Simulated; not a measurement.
# Pb4Br8, PBE: a self-consistent calculation at fixed positions

Program: an electronic-structure code (development build), plane waves with its own PAW datasets. The cell is strained, with displaced atoms. It was generated, and needn't be a real material.

## Input

Lengths are in Å, energies in eV and positions fractional. Keys for the starting density, mixing and convergence are left out.

```yaml
crystal:
  lattice:
    - [9.753969, -0.159663, -0.077481]
    - [-0.136083, 7.937044, 0.148271]
    - [-0.039019, 0.087607, 4.797351]
  atoms:
    - { symbol: Pb, position: [0.108068, 0.192329, 0.28052] }
    - { symbol: Pb, position: [0.931864, 0.722865, 0.796779] }
    - { symbol: Pb, position: [0.630876, 0.240537, 0.758242] }
    - { symbol: Pb, position: [0.40422, 0.80974, 0.251634] }
    - { symbol: Br, position: [0.060375, 0.796318, 0.257913] }
    - { symbol: Br, position: [0.94536, 0.126597, 0.740724] }
    - { symbol: Br, position: [0.541844, 0.539579, 0.784463] }
    - { symbol: Br, position: [0.463308, 0.365374, 0.232717] }
    - { symbol: Br, position: [0.822499, 0.480276, 0.221183] }
    - { symbol: Br, position: [0.189826, 0.538625, 0.761332] }
    - { symbol: Br, position: [0.342772, 0.050779, 0.747974] }
    - { symbol: Br, position: [0.670096, 0.965992, 0.270274] }
kpoints:
  mp_grid: { grid: [2, 3, 4], shift: [0.5, 0.0, 0.5] }
magnetization:
  spin_polarized: false
scf:
  occupations: { method: fermi_dirac }
  lower_state_search: "off"
hamiltonian:
  pseudopotentials: { kind: paw }
  xc: pbe
basis:
  ecutwfc: 420
```

## Result

- Free energy: -69898.2572 eV per cell, -5824.8548 eV per atom (its zero depends on the PAW datasets)
- Energy extrapolated to zero smearing: -69898.2506 eV per cell
- Valence electrons: 112
- k-points at the start of the run: 12
- Spin: not polarised

Electrons near each atom are the smooth valence density's integral over a sphere (radii in Å: Pb 1.40, Br 1.40). The spheres may overlap, only waves up to 11 Å⁻¹ are summed, and the values aren't ionic charges.

| Atom | Electrons |
|---|---|
| Pb 1 | 11.74 |
| Pb 2 | 11.88 |
| Pb 3 | 11.86 |
| Pb 4 | 11.74 |
| Br 5 | 6.16 |
| Br 6 | 6.10 |
| Br 7 | 6.20 |
| Br 8 | 6.11 |
| Br 9 | 6.04 |
| Br 10 | 6.02 |
| Br 11 | 6.03 |
| Br 12 | 6.06 |

Long-wave Fourier components of the smooth valence density, as the integral over the cell of the density times exp(-iG·r), in electrons:

| h k l | d, Å | Re | Im |
|---|---|---|---|
| 1 0 0 | 9.749 | 0.39 | -0.48 |
| 0 1 0 | 7.930 | 3.15 | -1.73 |
| 1 -1 0 | 6.254 | -2.90 | -10.4 |
| 1 1 0 | 6.054 | 5.86 | 1.04 |
| 2 0 0 | 4.875 | 17.0 | -2.74 |
| 0 0 1 | 4.795 | 3.07 | -0.21 |
| 1 0 -1 | 4.328 | 11.8 | 0.78 |
| 1 0 1 | 4.277 | -12.1 | 4.94 |
| 2 -1 0 | 4.215 | 23.5 | -6.64 |
| 0 1 1 | 4.171 | 0.03 | -3.81 |
| 2 1 0 | 4.093 | -23.7 | 6.03 |
| 0 1 -1 | 4.038 | -8.41 | 10.7 |
| 0 2 0 | 3.965 | -17.1 | -5.50 |
| 1 -1 -1 | 3.878 | -15.3 | -2.64 |

This state isn't known to be the ground state.
